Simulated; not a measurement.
# CdHgO2Cu, r2SCAN: a self-consistent calculation at fixed positions

Program: an electronic-structure code (development build), plane waves with its own PAW datasets. The cell is a crystal's, with a point defect. It was generated, and needn't be a real material.

## Input

Lengths are in Å, energies in eV and positions fractional. Keys for the starting density, mixing and convergence are left out.

```yaml
crystal:
  lattice:
    - [3.080542, 1.816764, 0.002263]
    - [3.068774, -1.796538, -0.013559]
    - [0.145105, -0.026485, -6.12644]
  atoms:
    - { symbol: Cd, position: [0.990442, 0.998262, 0.005517] }
    - { symbol: Hg, position: [0.484536, 0.496111, 0.502023] }
    - { symbol: O, position: [0.321766, 0.333866, 0.202852] }
    - { symbol: O, position: [0.64375, 0.677005, 0.791467] }
    - { symbol: Cu, position: [0.682559, 0.901994, 0.308542] }
kpoints:
  mp_grid: { grid: [6, 6, 3], shift: [0.5, 0.0, 0.5] }
magnetization:
  spin_polarized: false
scf:
  occupations: { method: gaussian, width: 0.0124 }
  lower_state_search: "off"
hamiltonian:
  pseudopotentials: { kind: paw }
  xc: r2scan
basis:
  ecutwfc: 500
```

## Result

- Free energy: -29857.5170 eV per cell, -5971.5034 eV per atom (its zero depends on the PAW datasets)
- Energy extrapolated to zero smearing: -29857.5170 eV per cell
- Valence electrons: 71
- k-points at the start of the run: 54
- Spin: not polarised

Electrons near each atom are the smooth valence density's integral over a sphere (radii in Å: Cd 1.40, Hg 1.40, O 0.95, Cu 1.40). The spheres may overlap, only waves up to 11 Å⁻¹ are summed, and the values aren't ionic charges.

| Atom | Electrons |
|---|---|
| Cd 1 | 18.70 |
| Hg 2 | 19.02 |
| O 3 | 5.90 |
| O 4 | 5.56 |
| Cu 5 | 20.58 |

Long-wave Fourier components of the smooth valence density, as its integral over the cell times exp(-iG·r), in electrons:

| h k l | d, Å | Re | Im |
|---|---|---|---|
| 0 0 1 | 6.126 | -2.96 | -16.7 |
| 1 0 0 | 3.124 | -9.96 | 12.6 |
| 0 1 0 | 3.106 | 8.73 | 8.57 |
| 1 1 0 | 3.074 | 9.08 | 9.61 |
| 0 0 2 | 3.063 | 7.71 | 8.40 |
| 0 1 1 | 2.793 | 19.6 | -13.7 |
| 1 0 1 | 2.789 | 30.4 | 1.02 |
| 1 0 -1 | 2.777 | 20.1 | -7.02 |
| 1 1 1 | 2.776 | 18.0 | 8.39 |
| 0 1 -1 | 2.748 | 18.5 | 8.44 |
| 1 1 -1 | 2.720 | -9.17 | -14.2 |
| 0 1 2 | 2.204 | -11.3 | 0.84 |
| 1 1 2 | 2.198 | 29.1 | -10.1 |
| 1 0 2 | 2.193 | -2.38 | -12.4 |

This state isn't known to be the ground state.
